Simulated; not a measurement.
# RbCl6Nb, a composed functional: a self-consistent calculation at fixed positions

Program: an electronic-structure code (development build), plane waves with its own PAW datasets. The cell is a known structure type with other elements put in, at an estimated volume. It was generated, and needn't be a real material.

## Input

Lengths are in Å, energies in eV and positions fractional. Keys for the starting density, mixing and convergence are left out.

```yaml
crystal:
  lattice:
    - [4.718795, 2.724399, 3.264247]
    - [-4.718795, 2.724399, 3.264247]
    - [0.0, -5.448798, 3.264247]
  atoms:
    - { symbol: Rb, position: [0.0, 0.0, 0.0] }
    - { symbol: Cl, position: [0.208, 0.5809, 0.3068] }
    - { symbol: Cl, position: [0.3068, 0.208, 0.5809] }
    - { symbol: Cl, position: [0.5809, 0.3068, 0.208] }
    - { symbol: Cl, position: [0.792, 0.4191, 0.6932] }
    - { symbol: Cl, position: [0.6932, 0.792, 0.4191] }
    - { symbol: Cl, position: [0.4191, 0.6932, 0.792] }
    - { symbol: Nb, position: [0.5, 0.5, 0.5] }
kpoints:
  mp_grid: { grid: [3, 3, 3], shift: [0.5, 0.5, 0.5] }
magnetization:
  spin_polarized: false
scf:
  occupations: { method: methfessel_paxton, width: 0.1564 }
  lower_state_search: "off"
hamiltonian:
  pseudopotentials: { kind: paw }
  xc: { exchange: r2scan, correlation: pbesol }
basis:
  ecutwfc: 500
```

## Result

- Free energy: -14387.8388 eV per cell, -1798.4798 eV per atom (its zero depends on the PAW datasets)
- Energy extrapolated to zero smearing: -14387.8388 eV per cell
- Valence electrons: 64
- k-points at the start of the run: 6
- Spin: not polarised

Electrons near each atom are the smooth valence density's integral over a sphere (radii in Å: Rb 1.40, Cl 1.28, Nb 1.40). The spheres may overlap, only waves up to 11 Å⁻¹ are summed, and the values aren't ionic charges.

| Atom | Electrons |
|---|---|
| Rb 1 | 7.43 |
| Cl 2 | 6.35 |
| Cl 3 | 6.35 |
| Cl 4 | 6.35 |
| Cl 5 | 6.35 |
| Cl 6 | 6.35 |
| Cl 7 | 6.35 |
| Nb 8 | 11.79 |

Long-wave Fourier components of the smooth valence density, as its integral over the cell times exp(-iG·r), in electrons:

| h k l | d, Å | Re | Im |
|---|---|---|---|
| 0 1 0 | 6.275 | -15.2 | 0.00 |
| 1 0 0 | 6.275 | -15.2 | 0.00 |
| 0 0 1 | 6.275 | -15.2 | 0.00 |
| 1 -1 0 | 4.719 | 15.2 | 0.00 |
| 0 1 -1 | 4.719 | 15.2 | 0.00 |
| 1 0 -1 | 4.719 | 15.2 | 0.00 |
| 1 1 0 | 4.200 | 14.5 | 0.00 |
| 0 1 1 | 4.200 | 14.5 | 0.00 |
| 1 0 1 | 4.200 | 14.5 | 0.00 |
| 1 -1 1 | 3.771 | -7.35 | 0.00 |
| 1 -1 -1 | 3.771 | -7.35 | 0.00 |
| 1 1 -1 | 3.771 | -7.35 | 0.00 |
| 1 1 1 | 3.264 | 16.8 | 0.00 |
| 0 2 0 | 3.137 | 3.12 | 0.00 |

This state isn't known to be the ground state.
